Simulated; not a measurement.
# Mo2As4Cl8, PBE: a self-consistent calculation at fixed positions

Program: an electronic-structure code (development build), plane waves with its own PAW datasets. The cell is a known structure type with other elements put in, at an estimated volume. It was generated, and needn't be a real material.

## Input

Lengths are in Å, energies in eV and positions fractional. Keys for the starting density, mixing and convergence are left out.

```yaml
crystal:
  lattice:
    - [0.0, 6.742139, 0.0]
    - [6.911959, -3.371069, 0.0]
    - [3.658794, 0.0, -7.622833]
  atoms:
    - { symbol: Mo, position: [0.174, 0.348, 0.773] }
    - { symbol: Mo, position: [0.826, 0.652, 0.227] }
    - { symbol: As, position: [0.515, 0.03, 0.763] }
    - { symbol: As, position: [0.485, 0.97, 0.237] }
    - { symbol: Cl, position: [0.336, 0.672, 0.623] }
    - { symbol: Cl, position: [0.664, 0.328, 0.377] }
    - { symbol: Cl, position: [0.084, 0.168, 0.649] }
    - { symbol: Cl, position: [0.916, 0.832, 0.351] }
    - { symbol: As, position: [0.848, 0.696, 0.731] }
    - { symbol: As, position: [0.152, 0.304, 0.269] }
    - { symbol: Cl, position: [0.38, 0.282, 0.926] }
    - { symbol: Cl, position: [0.098, 0.718, 0.074] }
    - { symbol: Cl, position: [0.62, 0.718, 0.074] }
    - { symbol: Cl, position: [0.902, 0.282, 0.926] }
kpoints:
  mp_grid: { grid: [3, 3, 3], shift: [0.0, 0.0, 0.0] }
magnetization:
  spin_polarized: false
scf:
  occupations: { method: fermi_dirac }
  lower_state_search: "off"
hamiltonian:
  pseudopotentials: { kind: paw }
  xc: pbe
basis:
  ecutwfc: 420
```

## Result

- Free energy: -37960.4692 eV per cell, -2711.4621 eV per atom (its zero depends on the PAW datasets)
- Energy extrapolated to zero smearing: -37960.2061 eV per cell
- Valence electrons: 144
- k-points at the start of the run: 10
- Spin: not polarised

Electrons near each atom are the smooth valence density's integral over a sphere (radii in Å: Mo 1.40, As 1.40, Cl 1.28). The spheres may overlap, only waves up to 11 Å⁻¹ are summed, and the values aren't ionic charges.

| Atom | Electrons |
|---|---|
| Mo 1 | 14.39 |
| Mo 2 | 14.39 |
| As 3 | 13.53 |
| As 4 | 13.53 |
| Cl 5 | 6.43 |
| Cl 6 | 6.43 |
| Cl 7 | 6.62 |
| Cl 8 | 6.62 |
| As 9 | 13.54 |
| As 10 | 13.54 |
| Cl 11 | 6.51 |
| Cl 12 | 6.51 |
| Cl 13 | 6.51 |
| Cl 14 | 6.51 |

Long-wave Fourier components of the smooth valence density, as its integral over the cell times exp(-iG·r), in electrons:

| h k l | d, Å | Re | Im |
|---|---|---|---|
| 0 0 1 | 7.623 | 8.53 | 0.00 |
| 0 1 1 | 6.357 | 7.99 | 0.00 |
| 0 1 0 | 6.231 | -0.70 | 0.00 |
| 1 -1 0 | 5.930 | 4.71 | 0.00 |
| 1 0 0 | 5.930 | 4.71 | 0.00 |
| 1 0 1 | 5.232 | 4.89 | 0.00 |
| 1 -1 -1 | 5.232 | 4.89 | 0.00 |
| 1 0 -1 | 4.274 | -9.32 | 0.00 |
| 1 -1 1 | 4.274 | -9.32 | 0.00 |
| 0 1 2 | 4.147 | 18.2 | 0.00 |
| 0 1 -1 | 4.043 | -9.05 | 0.00 |
| 0 0 2 | 3.811 | -54.8 | 0.00 |
| 1 1 1 | 3.784 | -16.6 | 0.00 |
| 1 -2 -1 | 3.784 | -16.6 | 0.00 |

This state isn't known to be the ground state.
